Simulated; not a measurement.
# FeSnCu2S4, LDA +U: a self-consistent calculation at fixed positions

Program: an electronic-structure code (development build), plane waves with its own PAW datasets. The cell is strained, with displaced atoms. It was generated, and needn't be a real material.

## Input

Lengths are in Å, energies in eV and positions fractional. Keys for the starting density, mixing and convergence are left out.

```yaml
crystal:
  lattice:
    - [0.037639, 5.329254, -0.034556]
    - [5.405664, 0.037639, -0.037427]
    - [2.758409, 2.717385, -5.311497]
  atoms:
    - { symbol: Fe, position: [0.017222, 0.973569, 0.051182], spin: 4.0 }
    - { symbol: Sn, position: [0.519933, 0.479002, 0.987939] }
    - { symbol: Cu, position: [0.34437, 0.792113, 0.466929], spin: 1.0 }
    - { symbol: Cu, position: [0.714081, 0.288211, 0.501921], spin: 1.0 }
    - { symbol: S, position: [0.429895, 0.389162, 0.72276] }
    - { symbol: S, position: [0.618561, 0.121409, 0.261779] }
    - { symbol: S, position: [0.856762, 0.880069, 0.744701] }
    - { symbol: S, position: [0.125951, 0.691264, 0.279902] }
kpoints:
  mp_grid: { grid: [4, 4, 4], shift: [0.5, 0.0, 0.0] }
magnetization:
  spin_polarized: true
scf:
  occupations: { method: fermi_dirac, width: 0.0296 }
hamiltonian:
  pseudopotentials: { kind: paw }
  xc: lda
  hubbard:
    projectors: all-electron-ortho-atomic
    sites:
      - { species: Cu, l: d, u_eff: 1.52 }
      - { species: Fe, l: d, u_eff: 5.47 }
    double_counting: amf
basis:
  ecutwfc: 420
```

## Result

- Free energy: -26890.0124 eV per cell, -3361.2515 eV per atom (its zero depends on the PAW datasets)
- Energy extrapolated to zero smearing: -26890.0124 eV per cell
- Valence electrons: 92
- k-points at the start of the run: 32
- Spin: collinear
- Total spin moment of the cell: about 0.0 μB

Electrons near each atom are the smooth valence density's integral over a sphere (radii in Å: Fe 1.40, Sn 1.40, Cu 1.40, S 1.32). The spheres may overlap, only waves up to 11 Å⁻¹ are summed, and the values aren't ionic charges. The spin moments are the program's own, from other spheres that don't overlap.

| Atom | Electrons | Spin moment, μB |
|---|---|---|
| Fe 1 | 15.76 | -0.19 |
| Sn 2 | 12.67 | 0.00 |
| Cu 3 | 19.31 | 0.02 |
| Cu 4 | 19.14 | 0.02 |
| S 5 | 6.02 | 0.02 |
| S 6 | 6.06 | 0.00 |
| S 7 | 5.39 | -0.01 |
| S 8 | 5.75 | 0.04 |

Long-wave Fourier components of the smooth valence density, as the integral over the cell of the density times exp(-iG·r), in electrons:

| h k l | d, Å | Re | Im |
|---|---|---|---|
| 0 0 1 | 5.275 | -11.6 | -6.87 |
| 0 1 1 | 4.837 | 7.49 | -6.73 |
| 0 1 0 | 4.784 | 4.59 | 2.07 |
| 1 0 1 | 4.781 | 10.1 | -6.46 |
| 1 0 0 | 4.732 | -11.7 | 3.74 |
| 1 1 1 | 3.821 | -7.32 | 5.93 |
| 1 -1 0 | 3.768 | -7.68 | -9.80 |
| 1 1 2 | 3.123 | 43.9 | -22.4 |
| 1 -1 -1 | 3.067 | 45.9 | -13.0 |
| 1 1 0 | 3.067 | 45.8 | -0.16 |
| 1 -1 1 | 3.066 | 44.6 | 7.58 |
| 0 1 2 | 2.966 | -5.73 | -7.32 |
| 1 0 2 | 2.952 | -4.25 | -7.94 |
| 0 1 -1 | 2.929 | -1.52 | 7.00 |

This state isn't known to be the ground state.
